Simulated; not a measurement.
# Nb3Mn3CoIn2, a composed functional: a self-consistent calculation at fixed positions

Program: an electronic-structure code (development build), plane waves with its own PAW datasets. The cell is a crystal's, with a point defect. It was generated, and needn't be a real material.

## Input

Lengths are in Å, energies in eV and positions fractional. Keys for the starting density, mixing and convergence are left out.

```yaml
crystal:
  lattice:
    - [6.582592, -0.033713, -0.035208]
    - [-3.320492, 5.766738, -0.006083]
    - [-0.019547, -0.015185, 3.674166]
  atoms:
    - { symbol: Nb, position: [0.517579, 0.952971, 0.463132] }
    - { symbol: Nb, position: [0.435068, 0.431033, 0.469462] }
    - { symbol: Nb, position: [0.017693, 0.563583, 0.55239] }
    - { symbol: Mn, position: [0.276301, 0.015644, 0.002777] }
    - { symbol: Mn, position: [0.764048, 0.729508, 0.010965] }
    - { symbol: Mn, position: [0.009448, 0.225938, 0.040237] }
    - { symbol: Co, position: [0.352021, 0.691088, 0.973125] }
    - { symbol: In, position: [0.651631, 0.338382, 0.983401] }
    - { symbol: In, position: [0.973626, 0.997513, 0.514049] }
kpoints:
  mp_grid: { grid: [3, 3, 5], shift: [0.5, 0.0, 0.0] }
magnetization:
  spin_polarized: false
scf:
  occupations: { method: fermi_dirac }
  lower_state_search: "off"
hamiltonian:
  pseudopotentials: { kind: paw }
  xc: { exchange: rpbe, correlation: lyp }
basis:
  ecutwfc: 420
```

## Result

- Free energy: -41713.4778 eV per cell, -4634.8309 eV per atom (its zero depends on the PAW datasets)
- Energy extrapolated to zero smearing: -41713.2692 eV per cell
- Valence electrons: 127
- k-points at the start of the run: 23
- Spin: not polarised

Electrons near each atom are the smooth valence density's integral over a sphere (radii in Å: Nb 1.40, Mn 1.40, Co 1.39, In 1.40). The spheres may overlap, only waves up to 11 Å⁻¹ are summed, and the values aren't ionic charges.

| Atom | Electrons |
|---|---|
| Nb 1 | 11.53 |
| Nb 2 | 11.40 |
| Nb 3 | 11.29 |
| Mn 4 | 14.95 |
| Mn 5 | 14.93 |
| Mn 6 | 14.83 |
| Co 7 | 17.22 |
| In 8 | 12.34 |
| In 9 | 12.23 |

Long-wave Fourier components of the smooth valence density, as its integral over the cell times exp(-iG·r), in electrons:

| h k l | d, Å | Re | Im |
|---|---|---|---|
| 0 1 0 | 5.750 | 3.92 | 6.86 |
| 1 -1 0 | 5.738 | 4.03 | 2.44 |
| 1 0 0 | 5.687 | -2.26 | -6.65 |
| 0 0 1 | 3.674 | 24.4 | -0.73 |
| 1 -2 0 | 3.327 | 8.81 | 0.36 |
| 1 1 0 | 3.298 | 7.15 | -15.9 |
| 2 -1 0 | 3.291 | 16.8 | 19.3 |
| 0 1 -1 | 3.108 | 4.51 | 6.18 |
| 1 0 -1 | 3.105 | -4.93 | -4.24 |
| 1 -1 -1 | 3.101 | -2.15 | 3.06 |
| 1 -1 1 | 3.087 | 2.53 | -5.18 |
| 0 1 1 | 3.084 | -4.06 | -0.74 |
| 1 0 1 | 3.067 | -2.45 | -1.59 |
| 0 2 0 | 2.875 | -0.60 | -5.32 |

This state isn't known to be the ground state.
